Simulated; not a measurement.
# PGe, r2SCAN: a self-consistent calculation at fixed positions

Program: an electronic-structure code (development build), plane waves with its own PAW datasets. The cell is a known structure type with other elements put in, then strained and with its atoms displaced. It was generated, and needn't be a real material.

## Input

Lengths are in Å, energies in eV and positions fractional. Keys for the starting density, mixing and convergence are left out.

```yaml
crystal:
  lattice:
    - [-0.003105, 3.555593, 0.015037]
    - [3.522229, -0.003105, 0.020955]
    - [1.743114, 1.764441, -2.765232]
  atoms:
    - { symbol: P, position: [0.344942, 0.3727, 0.228683] }
    - { symbol: Ge, position: [0.01265, 0.064904, 0.016983] }
kpoints:
  mp_grid: { grid: [6, 6, 6], shift: [0.5, 0.5, 0.0] }
magnetization:
  spin_polarized: false
scf:
  occupations: { method: fermi_dirac }
  lower_state_search: "off"
hamiltonian:
  pseudopotentials: { kind: paw }
  xc: r2scan
basis:
  ecutwfc: 500
```

## Result

- Free energy: -5061.4312 eV per cell, -2530.7156 eV per atom (its zero depends on the PAW datasets)
- Energy extrapolated to zero smearing: -5061.4205 eV per cell
- Valence electrons: 19
- k-points at the start of the run: 108
- Spin: not polarised

Electrons near each atom are the smooth valence density's integral over a sphere (radii in Å: P 1.39, Ge 1.40). The spheres may overlap, only waves up to 11 Å⁻¹ are summed, and the values aren't ionic charges.

| Atom | Electrons |
|---|---|
| P 1 | 4.80 |
| Ge 2 | 13.26 |

Long-wave Fourier components of the smooth valence density, as the integral over the cell of the density times exp(-iG·r), in electrons:

| h k l | d, Å | Re | Im |
|---|---|---|---|
| 1 0 0 | 3.008 | 8.63 | -2.22 |
| 0 1 0 | 2.992 | 7.62 | -5.04 |
| 1 0 1 | 2.985 | 7.86 | -0.99 |
| 0 1 1 | 2.960 | 6.94 | -3.68 |
| 0 0 1 | 2.783 | 9.39 | -2.52 |
| 1 -1 0 | 2.505 | 9.26 | 2.98 |
| 1 1 1 | 2.500 | 8.17 | -4.45 |
| 1 1 0 | 1.873 | 6.04 | -3.15 |
| 1 -1 1 | 1.864 | 6.73 | 1.42 |
| 1 -1 -1 | 1.859 | 6.21 | 2.99 |
| 1 1 2 | 1.847 | 5.22 | -4.44 |
| 2 0 1 | 1.778 | 6.35 | -1.73 |
| 0 2 1 | 1.761 | 3.91 | -5.22 |
| 1 0 -1 | 1.651 | 6.08 | 0.24 |

This state isn't known to be the ground state.
